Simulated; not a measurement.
# Ga4Au4Ca4, a composed functional: a self-consistent calculation at fixed positions

Program: an electronic-structure code (development build), plane waves with its own PAW datasets. The cell is strained, with displaced atoms. It was generated, and needn't be a real material.

## Input

Lengths are in Å, energies in eV and positions fractional. Keys for the starting density, mixing and convergence are left out.

```yaml
crystal:
  lattice:
    - [7.373008, 0.023478, 0.045618]
    - [0.014644, 4.593103, 0.09416]
    - [0.048443, 0.160312, 7.798752]
  atoms:
    - { symbol: Ga, position: [0.19461, 0.196287, 0.097988] }
    - { symbol: Ga, position: [0.307345, 0.743335, 0.614726] }
    - { symbol: Ga, position: [0.717889, 0.193727, 0.446726] }
    - { symbol: Ga, position: [0.849024, 0.774485, 0.900602] }
    - { symbol: Au, position: [0.243585, 0.227372, 0.378372] }
    - { symbol: Au, position: [0.233163, 0.740917, 0.914781] }
    - { symbol: Au, position: [0.81155, 0.330238, 0.07335] }
    - { symbol: Au, position: [0.695673, 0.699983, 0.590629] }
    - { symbol: Ca, position: [0.992081, 0.187077, 0.710939] }
    - { symbol: Ca, position: [0.448477, 0.676056, 0.214785] }
    - { symbol: Ca, position: [0.507034, 0.26306, 0.789989] }
    - { symbol: Ca, position: [0.003115, 0.780073, 0.273707] }
kpoints:
  mp_grid: { grid: [3, 4, 3], shift: [0.5, 0.0, 0.5] }
magnetization:
  spin_polarized: false
scf:
  occupations: { method: fermi_dirac, width: 0.0145 }
  lower_state_search: "off"
hamiltonian:
  pseudopotentials: { kind: paw }
  xc: { exchange: r2scan, correlation: pbesol }
basis:
  ecutwfc: 500
```

## Result

- Free energy: -75197.1983 eV per cell, -6266.4332 eV per atom (its zero depends on the PAW datasets)
- Energy extrapolated to zero smearing: -75197.1965 eV per cell
- Valence electrons: 168
- k-points at the start of the run: 19
- Spin: not polarised

Electrons near each atom are the smooth valence density's integral over a sphere (radii in Å: Ga 1.40, Au 1.40, Ca 1.40). The spheres may overlap, only waves up to 11 Å⁻¹ are summed, and the values aren't ionic charges.

| Atom | Electrons |
|---|---|
| Ga 1 | 12.42 |
| Ga 2 | 12.06 |
| Ga 3 | 12.02 |
| Ga 4 | 12.14 |
| Au 5 | 18.06 |
| Au 6 | 18.04 |
| Au 7 | 17.91 |
| Au 8 | 17.98 |
| Ca 9 | 8.52 |
| Ca 10 | 8.47 |
| Ca 11 | 8.46 |
| Ca 12 | 8.50 |

Long-wave Fourier components of the smooth valence density, as its integral over the cell times exp(-iG·r), in electrons:

| h k l | d, Å | Re | Im |
|---|---|---|---|
| 0 0 1 | 7.793 | 3.22 | 2.37 |
| 1 0 0 | 7.372 | 8.24 | -5.33 |
| 1 0 1 | 5.389 | 9.29 | -11.9 |
| 1 0 -1 | 5.323 | 26.9 | 0.11 |
| 0 1 0 | 4.590 | -1.96 | 2.10 |
| 0 1 1 | 4.028 | -31.8 | 1.84 |
| 1 1 0 | 3.907 | 11.0 | -14.6 |
| 0 0 2 | 3.897 | 13.5 | -2.19 |
| 1 -1 0 | 3.886 | 4.53 | -2.71 |
| 0 1 -1 | 3.886 | 21.1 | 1.64 |
| 2 0 0 | 3.686 | -50.9 | 6.54 |
| 1 1 1 | 3.552 | 4.97 | 8.02 |
| 1 -1 -1 | 3.518 | -12.5 | -4.04 |
| 1 0 2 | 3.463 | 15.6 | 17.6 |

This state isn't known to be the ground state.
